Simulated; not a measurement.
# CrF3K, a composed functional: a self-consistent calculation at fixed positions

Program: an electronic-structure code (development build), plane waves with its own PAW datasets. The cell is a known structure type with other elements put in, at an estimated volume. It was generated, and needn't be a real material.

## Input

Lengths are in Å, energies in eV and positions fractional. Keys for the starting density, mixing and convergence are left out.

```yaml
crystal:
  lattice:
    - [4.145636, 0.0, 0.0]
    - [0.0, 4.145636, 0.0]
    - [0.0, 0.0, 4.145636]
  atoms:
    - { symbol: Cr, position: [0.5, 0.5, 0.5], spin: 3.0 }
    - { symbol: F, position: [0.5, 0.5, 0.0] }
    - { symbol: F, position: [0.0, 0.5, 0.5] }
    - { symbol: F, position: [0.5, 0.0, 0.5] }
    - { symbol: K, position: [0.0, 0.0, 0.0] }
kpoints:
  mp_grid: { grid: [4, 4, 4], shift: [0, 0, 0] }
magnetization:
  spin_polarized: true
scf:
  occupations: { method: fermi_dirac }
hamiltonian:
  pseudopotentials: { kind: paw }
  xc: { preset: r2scan0, exx: 0.306 }
basis:
  ecutwfc: 500
```

## Result

- Free energy: -7357.2906 eV per cell, -1471.4581 eV per atom (its zero depends on the PAW datasets)
- Energy extrapolated to zero smearing: -7357.2906 eV per cell
- Valence electrons: 44
- k-points at the start of the run: 10
- Spin: collinear
- Total spin moment of the cell: about 4.0 μB

Electrons near each atom are the smooth valence density's integral over a sphere (radii in Å: Cr 1.40, F 0.96, K 1.40). The spheres may overlap, only waves up to 11 Å⁻¹ are summed, and the values aren't ionic charges. The spin moments are the program's own, from other spheres that don't overlap.

| Atom | Electrons | Spin moment, μB |
|---|---|---|
| Cr 1 | 13.28 | 3.28 |
| F 2 | 6.79 | 0.01 |
| F 3 | 6.80 | 0.06 |
| F 4 | 6.80 | 0.06 |
| K 5 | 7.82 | 0.00 |

Long-wave Fourier components of the smooth valence density, as its integral over the cell times exp(-iG·r), in electrons:

| h k l | d, Å | Re | Im |
|---|---|---|---|
| 0 0 1 | 4.146 | -11.0 | 0.00 |
| 0 1 0 | 4.146 | -10.9 | 0.00 |
| 1 0 0 | 4.146 | -10.9 | 0.00 |
| 0 1 1 | 2.931 | 8.71 | 0.00 |
| 0 1 -1 | 2.931 | 8.71 | 0.00 |
| 1 0 1 | 2.931 | 8.71 | 0.00 |
| 1 0 -1 | 2.931 | 8.71 | 0.00 |
| 1 1 0 | 2.931 | 8.61 | 0.00 |
| 1 -1 0 | 2.931 | 8.61 | 0.00 |
| 1 1 1 | 2.393 | 10.3 | 0.00 |
| 1 1 -1 | 2.393 | 10.3 | 0.00 |
| 1 -1 1 | 2.393 | 10.3 | 0.00 |
| 1 -1 -1 | 2.393 | 10.3 | 0.00 |
| 0 0 2 | 2.073 | 22.9 | 0.00 |

This state isn't known to be the ground state. A hybrid can settle in a wrong state on a partly filled d or f shell, so these values are doubtful.
